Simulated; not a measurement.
# Bi4Sm2Au2, PBE: a self-consistent calculation at fixed positions

Program: an electronic-structure code (development build), plane waves with its own PAW datasets. The cell is strained, with displaced atoms. It was generated, and needn't be a real material.

## Input

Lengths are in Å, energies in eV and positions fractional. Keys for the starting density, mixing and convergence are left out.

```yaml
crystal:
  lattice:
    - [4.602054, 0.042195, -0.034548]
    - [0.042195, 4.647661, -0.064938]
    - [-0.073221, -0.137627, 9.966257]
  atoms:
    - { symbol: Bi, position: [0.244825, 0.239859, 0.823931] }
    - { symbol: Bi, position: [0.739021, 0.753974, 0.187013] }
    - { symbol: Sm, position: [0.756647, 0.745681, 0.768876] }
    - { symbol: Sm, position: [0.265494, 0.25172, 0.2395] }
    - { symbol: Bi, position: [0.751476, 0.254321, 0.502866] }
    - { symbol: Bi, position: [0.240145, 0.749819, 0.497678] }
    - { symbol: Au, position: [0.752657, 0.258667, 0.00869] }
    - { symbol: Au, position: [0.246608, 0.747745, 0.989401] }
kpoints:
  mp_grid: { grid: [4, 4, 2], shift: [0.0, 0.5, 0.5] }
magnetization:
  spin_polarized: false
scf:
  occupations: { method: fermi_dirac }
  lower_state_search: "off"
hamiltonian:
  pseudopotentials: { kind: paw }
  xc: pbe
basis:
  ecutwfc: 420
```

## Result

- Free energy: -92369.4679 eV per cell, -11546.1835 eV per atom (its zero depends on the PAW datasets)
- Energy extrapolated to zero smearing: -92368.6508 eV per cell
- Valence electrons: 130
- k-points at the start of the run: 16
- Spin: not polarised

Electrons near each atom are the smooth valence density's integral over a sphere (radii in Å: Bi 1.40, Sm 1.40, Au 1.40). The spheres may overlap, only waves up to 11 Å⁻¹ are summed, and the values aren't ionic charges.

| Atom | Electrons |
|---|---|
| Bi 1 | 12.94 |
| Bi 2 | 12.91 |
| Sm 3 | 13.69 |
| Sm 4 | 13.69 |
| Bi 5 | 12.85 |
| Bi 6 | 12.85 |
| Au 7 | 17.87 |
| Au 8 | 17.88 |

Long-wave Fourier components of the smooth valence density, as the integral over the cell of the density times exp(-iG·r), in electrons:

| h k l | d, Å | Re | Im |
|---|---|---|---|
| 0 0 1 | 9.963 | 22.6 | -0.21 |
| 0 0 2 | 4.981 | 15.2 | 2.61 |
| 0 1 0 | 4.646 | -0.83 | 0.04 |
| 1 0 0 | 4.601 | 0.31 | 0.05 |
| 0 1 -1 | 4.256 | 4.40 | -0.25 |
| 1 0 -1 | 4.200 | 1.45 | -2.62 |
| 0 1 1 | 4.167 | -5.04 | 0.15 |
| 1 0 1 | 4.154 | -2.10 | 2.47 |
| 0 1 -2 | 3.445 | -7.57 | -1.08 |
| 1 0 -2 | 3.405 | -11.7 | -1.63 |
| 1 0 2 | 3.356 | 15.4 | 0.20 |
| 0 1 2 | 3.352 | 4.83 | -0.45 |
| 0 0 3 | 3.321 | -14.3 | 2.70 |
| 1 1 0 | 3.299 | 6.62 | -0.27 |

This state isn't known to be the ground state. Spin polarisation was switched off, and a magnetic state may lie much lower.
